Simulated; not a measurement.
# Cu2F4, r2SCAN: a self-consistent calculation at fixed positions

Program: an electronic-structure code (development build), plane waves with its own PAW datasets. The cell is a known structure type with other elements put in, at an estimated volume. It was generated, and needn't be a real material.

## Input

Lengths are in Å, energies in eV and positions fractional. Keys for the starting density, mixing and convergence are left out.

```yaml
crystal:
  lattice:
    - [4.83245717, 0.0, 0.0]
    - [0.0, 4.83245717, 0.0]
    - [0.0, 0.0, 3.40482151]
  atoms:
    - { symbol: Cu, position: [0.0, 0.0, 0.0], spin: 1.0 }
    - { symbol: Cu, position: [0.5, 0.5, 0.5], spin: -1.0 }
    - { symbol: F, position: [0.3, 0.3, 0.0] }
    - { symbol: F, position: [0.2, 0.8, 0.5] }
    - { symbol: F, position: [0.7, 0.7, 0.0] }
    - { symbol: F, position: [0.8, 0.2, 0.5] }
kpoints:
  mp_grid: { grid: [4, 4, 5], shift: [0.0, 0.0, 0.5] }
magnetization:
  spin_polarized: true
scf:
  occupations: { method: cold, width: 0.0484 }
hamiltonian:
  pseudopotentials: { kind: paw }
  xc: r2scan
basis:
  ecutwfc: 500
```

## Result

- Free energy: -16499.9380 eV per cell, -2749.9897 eV per atom (its zero depends on the PAW datasets)
- Energy extrapolated to zero smearing: -16499.9380 eV per cell
- Valence electrons: 66
- k-points at the start of the run: 21
- Spin: collinear
- Total spin moment of the cell: about 0.0 μB

Electrons near each atom are the smooth valence density's integral over a sphere (radii in Å: Cu 1.40, F 0.96). The spheres may overlap, only waves up to 11 Å⁻¹ are summed, and the values aren't ionic charges. The spin moments are the program's own, from other spheres that don't overlap.

| Atom | Electrons | Spin moment, μB |
|---|---|---|
| Cu 1 | 18.06 | 0.77 |
| Cu 2 | 18.06 | -0.77 |
| F 3 | 6.70 | 0.03 |
| F 4 | 6.70 | -0.03 |
| F 5 | 6.70 | 0.03 |
| F 6 | 6.70 | -0.03 |

Long-wave Fourier components of the smooth valence density, as its integral over the cell times exp(-iG·r), in electrons:

| h k l | d, Å | Re | Im |
|---|---|---|---|
| 1 1 0 | 3.417 | 32.3 | 0.00 |
| 1 -1 0 | 3.417 | 32.3 | 0.00 |
| 0 1 1 | 2.783 | 21.3 | 0.00 |
| 0 1 -1 | 2.783 | 21.3 | 0.00 |
| 1 0 1 | 2.783 | 21.3 | 0.00 |
| 1 0 -1 | 2.783 | 21.3 | 0.00 |
| 0 2 0 | 2.416 | 10.5 | 0.00 |
| 2 0 0 | 2.416 | 10.5 | 0.00 |
| 1 1 1 | 2.412 | -17.2 | 0.00 |
| 1 1 -1 | 2.412 | -17.2 | 0.00 |
| 1 -1 1 | 2.412 | 17.2 | 0.00 |
| 1 -1 -1 | 2.412 | 17.2 | 0.00 |
| 1 2 0 | 2.161 | 9.77 | 0.00 |
| 1 -2 0 | 2.161 | -9.77 | 0.00 |

This state isn't known to be the ground state.
